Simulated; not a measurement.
# O3Bi2K2, PBE: a self-consistent calculation at fixed positions

Program: an electronic-structure code (development build), plane waves with its own PAW datasets. The cell is a crystal's, with a point defect. It was generated, and needn't be a real material.

## Input

Lengths are in Å, energies in eV and positions fractional. Keys for the starting density, mixing and convergence are left out.

```yaml
crystal:
  lattice:
    - [3.980972, 4.080599, -0.014055]
    - [3.965242, -4.065012, 0.002487]
    - [3.476586, 0.017064, -4.958012]
  atoms:
    - { symbol: O, position: [0.551542, 0.903908, 0.728207] }
    - { symbol: O, position: [0.090822, 0.468973, 0.768978] }
    - { symbol: O, position: [0.900145, 0.537695, 0.228139] }
    - { symbol: Bi, position: [0.147141, 0.854414, 0.758992] }
    - { symbol: Bi, position: [0.851553, 0.145, 0.246253] }
    - { symbol: K, position: [0.617966, 0.383404, 0.754656] }
    - { symbol: K, position: [0.370889, 0.61441, 0.257998] }
kpoints:
  mp_grid: { grid: [4, 4, 4], shift: [0.0, 0.0, 0.5] }
magnetization:
  spin_polarized: false
scf:
  occupations: { method: fermi_dirac, width: 0.0116 }
  lower_state_search: "off"
hamiltonian:
  pseudopotentials: { kind: paw }
  xc: pbe
total_charge: 1
basis:
  ecutwfc: 420
```

## Result

- Free energy: -29577.6603 eV per cell, -4225.3800 eV per atom (its zero depends on the PAW datasets)
- Energy extrapolated to zero smearing: -29577.6594 eV per cell
- Valence electrons: 65
- k-points at the start of the run: 32
- Spin: not polarised

Electrons near each atom are the smooth valence density's integral over a sphere (radii in Å: O 0.95, Bi 1.40, K 1.40). The spheres may overlap, only waves up to 11 Å⁻¹ are summed, and the values aren't ionic charges.

| Atom | Electrons |
|---|---|
| O 1 | 5.49 |
| O 2 | 5.53 |
| O 3 | 5.51 |
| Bi 4 | 12.63 |
| Bi 5 | 12.59 |
| K 6 | 7.85 |
| K 7 | 7.85 |

Long-wave Fourier components of the smooth valence density, as its integral over the cell times exp(-iG·r), in electrons:

| h k l | d, Å | Re | Im |
|---|---|---|---|
| 1 0 0 | 5.082 | 7.63 | 1.79 |
| 0 1 0 | 5.078 | -2.88 | 3.33 |
| 0 0 1 | 4.953 | 1.36 | 5.58 |
| 1 0 1 | 4.793 | 15.1 | -5.33 |
| 0 1 1 | 4.767 | -10.5 | 3.93 |
| 1 -1 0 | 4.073 | -14.8 | 3.91 |
| 1 1 1 | 3.954 | -1.33 | -4.92 |
| 1 1 0 | 3.250 | 14.3 | -0.83 |
| 1 -1 1 | 3.152 | 15.4 | -3.99 |
| 1 -1 -1 | 3.139 | -16.6 | 1.51 |
| 1 1 2 | 2.952 | -14.4 | 3.24 |
| 0 1 -1 | 2.948 | 4.92 | -3.95 |
| 1 0 -1 | 2.943 | -7.08 | 4.28 |
| 2 0 1 | 2.843 | 34.1 | 4.63 |

This state isn't known to be the ground state.
